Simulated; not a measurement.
# SeCu2Al2, r2SCAN: a self-consistent calculation at fixed positions

Program: an electronic-structure code (development build), plane waves with its own PAW datasets. The system is an isolated atom, molecule or cluster in a periodic box.

## Input

Lengths are in Å, energies in eV and positions fractional. Keys for the starting density, mixing and convergence are left out.

```yaml
crystal:
  lattice:
    - [14.710872, 0.0, 0.0]
    - [0.0, 14.268106, 0.0]
    - [0.0, 0.0, 14.356146]
  atoms:
    - { symbol: Se, position: [0.49898095, 0.550463082, 0.470265131] }
    - { symbol: Cu, position: [0.508040568, 0.614302724, 0.616668042] }
    - { symbol: Al, position: [0.374088609, 0.591573714, 0.389164929] }
    - { symbol: Cu, position: [0.625911391, 0.607789899, 0.383331958] }
    - { symbol: Al, position: [0.509482055, 0.385697276, 0.485975852] }
kpoints:
  mp_grid: { grid: [1, 1, 1], shift: [0.0, 0.0, 0.0] }
magnetization:
  spin_polarized: false
scf:
  occupations: { method: fermi_dirac }
  lower_state_search: "off"
hamiltonian:
  pseudopotentials: { kind: paw }
  xc: r2scan
basis:
  ecutwfc: 500
```

## Result

- Free energy: -19811.9151 eV per cell, -3962.3830 eV per atom (its zero depends on the PAW datasets)
- Energy extrapolated to zero smearing: -19811.8331 eV per cell
- Valence electrons: 60
- k-points at the start of the run: 1
- Spin: not polarised

Electrons near each atom are the smooth valence density's integral over a sphere (radii in Å: Se 1.40, Cu 1.40, Al 1.40). The spheres may overlap, only waves up to 11 Å⁻¹ are summed, and the values aren't ionic charges.

| Atom | Electrons |
|---|---|
| Se 1 | 15.35 |
| Cu 2 | 18.18 |
| Al 3 | 1.85 |
| Cu 4 | 18.11 |
| Al 5 | 1.74 |

Long-wave Fourier components of the smooth valence density, as its integral over the cell times exp(-iG·r), in electrons:

| h k l | d, Å | Re | Im |
|---|---|---|---|
| 1 0 0 | 14.711 | -52.3 | 12.4 |
| 0 0 1 | 14.356 | -48.1 | -4.93 |
| 0 1 0 | 14.268 | -47.9 | 28.7 |
| 1 0 1 | 10.274 | 49.4 | -8.63 |
| 1 0 -1 | 10.274 | 35.4 | -9.70 |
| 1 1 0 | 10.242 | 34.3 | -33.9 |
| 1 -1 0 | 10.242 | 49.8 | 15.0 |
| 0 1 1 | 10.120 | 40.1 | -17.2 |
| 0 1 -1 | 10.120 | 37.6 | -26.4 |
| 1 1 1 | 8.338 | -32.8 | 28.9 |
| 1 1 -1 | 8.338 | -24.7 | 22.4 |
| 1 -1 1 | 8.338 | -46.9 | -17.3 |
| 1 -1 -1 | 8.338 | -33.4 | -6.05 |
| 2 0 0 | 7.355 | 34.7 | -17.8 |

This state isn't known to be the ground state.
